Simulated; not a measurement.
# Ba2Fe4S6, a composed functional: a self-consistent calculation at fixed positions

Program: an electronic-structure code (development build), plane waves with its own PAW datasets. The cell is disordered. It was generated, and needn't be a real material.

## Input

Lengths are in Å, energies in eV and positions fractional. Keys for the starting density, mixing and convergence are left out.

```yaml
crystal:
  lattice:
    - [5.575163, -0.760172, -0.548963]
    - [-0.377868, 6.795903, 0.94523]
    - [-0.81667, -0.932637, 7.098625]
  atoms:
    - { symbol: Ba, position: [0.548274, 0.23562, 0.33885] }
    - { symbol: Ba, position: [0.994478, 0.350273, 0.005347] }
    - { symbol: Fe, position: [0.180966, 0.710136, 0.737377] }
    - { symbol: Fe, position: [0.59021, 0.531946, 0.700094] }
    - { symbol: Fe, position: [0.781772, 0.914339, 0.61743] }
    - { symbol: Fe, position: [0.103834, 0.86297, 0.388562] }
    - { symbol: S, position: [0.197697, 0.509741, 0.44074] }
    - { symbol: S, position: [0.447954, 0.656953, 0.219018] }
    - { symbol: S, position: [0.14777, 0.877091, 0.043239] }
    - { symbol: S, position: [0.132018, 0.222696, 0.633962] }
    - { symbol: S, position: [0.513859, 0.119423, 0.753439] }
    - { symbol: S, position: [0.747531, 0.925891, 0.12835] }
kpoints:
  mp_grid: { grid: [4, 3, 3], shift: [0.0, 0.0, 0.0] }
magnetization:
  spin_polarized: false
scf:
  occupations: { method: fermi_dirac }
  lower_state_search: "off"
hamiltonian:
  pseudopotentials: { kind: paw }
  xc: { exchange: { slater: 0.44, pbe: 0.56 }, correlation: lyp }
basis:
  ecutwfc: 420
```

## Result

- Free energy: -34734.3360 eV per cell, -2894.5280 eV per atom (its zero depends on the PAW datasets)
- Energy extrapolated to zero smearing: -34733.8793 eV per cell
- Valence electrons: 120
- k-points at the start of the run: 19
- Spin: not polarised

Electrons near each atom are the smooth valence density's integral over a sphere (radii in Å: Ba 1.40, Fe 1.40, S 1.32). The spheres may overlap, only waves up to 11 Å⁻¹ are summed, and the values aren't ionic charges.

| Atom | Electrons |
|---|---|
| Ba 1 | 7.41 |
| Ba 2 | 7.40 |
| Fe 3 | 15.15 |
| Fe 4 | 15.13 |
| Fe 5 | 15.15 |
| Fe 6 | 15.23 |
| S 7 | 5.29 |
| S 8 | 5.20 |
| S 9 | 5.13 |
| S 10 | 5.21 |
| S 11 | 5.17 |
| S 12 | 5.17 |

Long-wave Fourier components of the smooth valence density, as its integral over the cell times exp(-iG·r), in electrons:

| h k l | d, Å | Re | Im |
|---|---|---|---|
| 0 0 1 | 7.072 | -23.1 | 19.6 |
| 0 1 0 | 6.730 | 5.29 | 24.2 |
| 1 0 0 | 5.436 | 6.75 | -5.55 |
| 0 1 -1 | 4.938 | 1.03 | 1.10 |
| 0 1 1 | 4.815 | -13.7 | -19.9 |
| 1 0 -1 | 4.774 | 6.53 | 4.55 |
| 1 -1 0 | 4.720 | 4.30 | -4.46 |
| 1 -1 -1 | 4.226 | -7.39 | 2.31 |
| 1 0 1 | 3.960 | -6.76 | -6.01 |
| 1 1 0 | 3.865 | 24.9 | 18.6 |
| 1 -1 1 | 3.682 | -16.3 | 9.41 |
| 1 1 -1 | 3.629 | -6.65 | -15.8 |
| 0 0 2 | 3.536 | -18.2 | -12.7 |
| 0 2 0 | 3.365 | 0.33 | 13.2 |

This state isn't known to be the ground state.
